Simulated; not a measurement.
# Hg4Lu4, r2SCAN: a self-consistent calculation at fixed positions

Program: an electronic-structure code (development build), plane waves with its own PAW datasets. The cell is strained, with displaced atoms. It was generated, and needn't be a real material.

## Input

Lengths are in Å, energies in eV and positions fractional. Keys for the starting density, mixing and convergence are left out.

```yaml
crystal:
  lattice:
    - [3.707278, 3.737414, -3.673423]
    - [-3.702118, 3.799354, 3.740522]
    - [3.680683, 0.03613, 3.682957]
  atoms:
    - { symbol: Hg, position: [0.981389, 0.008531, 0.99736] }
    - { symbol: Hg, position: [0.533503, 0.472068, 0.05008] }
    - { symbol: Hg, position: [0.739153, 0.284517, 0.499863] }
    - { symbol: Hg, position: [0.21791, 0.761689, 0.508519] }
    - { symbol: Lu, position: [0.258012, 0.289024, 0.497194] }
    - { symbol: Lu, position: [0.750827, 0.764301, 0.488493] }
    - { symbol: Lu, position: [0.513563, 0.988665, 0.926456] }
    - { symbol: Lu, position: [0.022713, 0.462112, 0.967313] }
kpoints:
  mp_grid: { grid: [3, 3, 4], shift: [0.5, 0.5, 0.5] }
magnetization:
  spin_polarized: false
scf:
  occupations: { method: gaussian, width: 0.0184 }
  lower_state_search: "off"
hamiltonian:
  pseudopotentials: { kind: paw }
  xc: r2scan
basis:
  ecutwfc: 500
```

## Result

- Free energy: -114289.1728 eV per cell, -14286.1466 eV per atom (its zero depends on the PAW datasets)
- Energy extrapolated to zero smearing: -114289.1722 eV per cell
- Valence electrons: 180
- k-points at the start of the run: 18
- Spin: not polarised

Electrons near each atom are the smooth valence density's integral over a sphere (radii in Å: Hg 1.40, Lu 1.40). The spheres may overlap, only waves up to 11 Å⁻¹ are summed, and the values aren't ionic charges.

| Atom | Electrons |
|---|---|
| Hg 1 | 18.70 |
| Hg 2 | 18.70 |
| Hg 3 | 18.71 |
| Hg 4 | 18.69 |
| Lu 5 | 22.73 |
| Lu 6 | 22.72 |
| Lu 7 | 22.73 |
| Lu 8 | 22.75 |

Long-wave Fourier components of the smooth valence density, as its integral over the cell times exp(-iG·r), in electrons:

| h k l | d, Å | Re | Im |
|---|---|---|---|
| 0 1 0 | 6.153 | -5.11 | -6.77 |
| 1 0 0 | 6.085 | 1.47 | 4.81 |
| 1 -1 0 | 5.241 | 1.16 | 4.48 |
| 0 0 1 | 5.207 | -3.47 | 7.98 |
| 0 1 1 | 3.997 | 4.74 | 2.36 |
| 1 0 1 | 3.977 | 4.03 | 3.52 |
| 0 1 -1 | 3.952 | 5.13 | -17.1 |
| 1 0 -1 | 3.935 | -1.26 | 3.05 |
| 1 1 0 | 3.768 | -17.2 | 5.99 |
| 1 -1 -1 | 3.695 | -12.4 | 28.0 |
| 1 -1 1 | 3.693 | -20.6 | -8.79 |
| 1 -2 0 | 3.184 | -3.79 | 3.04 |
| 2 -1 0 | 3.156 | 3.22 | 15.1 |
| 0 2 0 | 3.076 | 0.67 | 31.9 |

This state isn't known to be the ground state.
